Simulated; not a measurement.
# LaPt3, PBE: a self-consistent calculation at fixed positions

Program: an electronic-structure code (development build), plane waves with its own PAW datasets. The cell is a known structure type with other elements put in, at an estimated volume. It was generated, and needn't be a real material.

## Input

Lengths are in Å, energies in eV and positions fractional. Keys for the starting density, mixing and convergence are left out.

```yaml
crystal:
  lattice:
    - [3.98264, 0.0, 0.0]
    - [0.0, 3.98264, 0.0]
    - [0.0, 0.0, 3.98264]
  atoms:
    - { symbol: La, position: [0.0, 0.0, 0.0] }
    - { symbol: Pt, position: [0.0, 0.5, 0.5] }
    - { symbol: Pt, position: [0.5, 0.0, 0.5] }
    - { symbol: Pt, position: [0.5, 0.5, 0.0] }
kpoints:
  mp_grid: { grid: [5, 5, 5], shift: [0.5, 0.5, 0.5] }
magnetization:
  spin_polarized: false
scf:
  occupations: { method: fermi_dirac, width: 0.0554 }
  lower_state_search: "off"
hamiltonian:
  pseudopotentials: { kind: paw }
  xc: pbe
basis:
  ecutwfc: 420
```

## Result

- Free energy: -43821.0061 eV per cell, -10955.2515 eV per atom (its zero depends on the PAW datasets)
- Energy extrapolated to zero smearing: -43820.9921 eV per cell
- Valence electrons: 65
- k-points at the start of the run: 10
- Spin: not polarised

Electrons near each atom are the smooth valence density's integral over a sphere (radii in Å: La 1.40, Pt 1.40). The spheres may overlap, only waves up to 11 Å⁻¹ are summed, and the values aren't ionic charges.

| Atom | Electrons |
|---|---|
| La 1 | 8.83 |
| Pt 2 | 17.27 |
| Pt 3 | 17.27 |
| Pt 4 | 17.27 |

Long-wave Fourier components of the smooth valence density, as its integral over the cell times exp(-iG·r), in electrons:

| h k l | d, Å | Re | Im |
|---|---|---|---|
| 0 0 1 | 3.983 | -7.28 | 0.00 |
| 0 1 0 | 3.983 | -7.28 | 0.00 |
| 1 0 0 | 3.983 | -7.28 | 0.00 |
| 0 1 1 | 2.816 | -6.60 | 0.00 |
| 0 1 -1 | 2.816 | -6.60 | 0.00 |
| 1 0 1 | 2.816 | -6.60 | 0.00 |
| 1 0 -1 | 2.816 | -6.60 | 0.00 |
| 1 1 0 | 2.816 | -6.60 | 0.00 |
| 1 -1 0 | 2.816 | -6.60 | 0.00 |
| 1 1 1 | 2.299 | 26.1 | 0.00 |
| 1 1 -1 | 2.299 | 26.1 | 0.00 |
| 1 -1 1 | 2.299 | 26.1 | 0.00 |
| 1 -1 -1 | 2.299 | 26.1 | 0.00 |
| 0 0 2 | 1.991 | 20.3 | 0.00 |

This state isn't known to be the ground state.
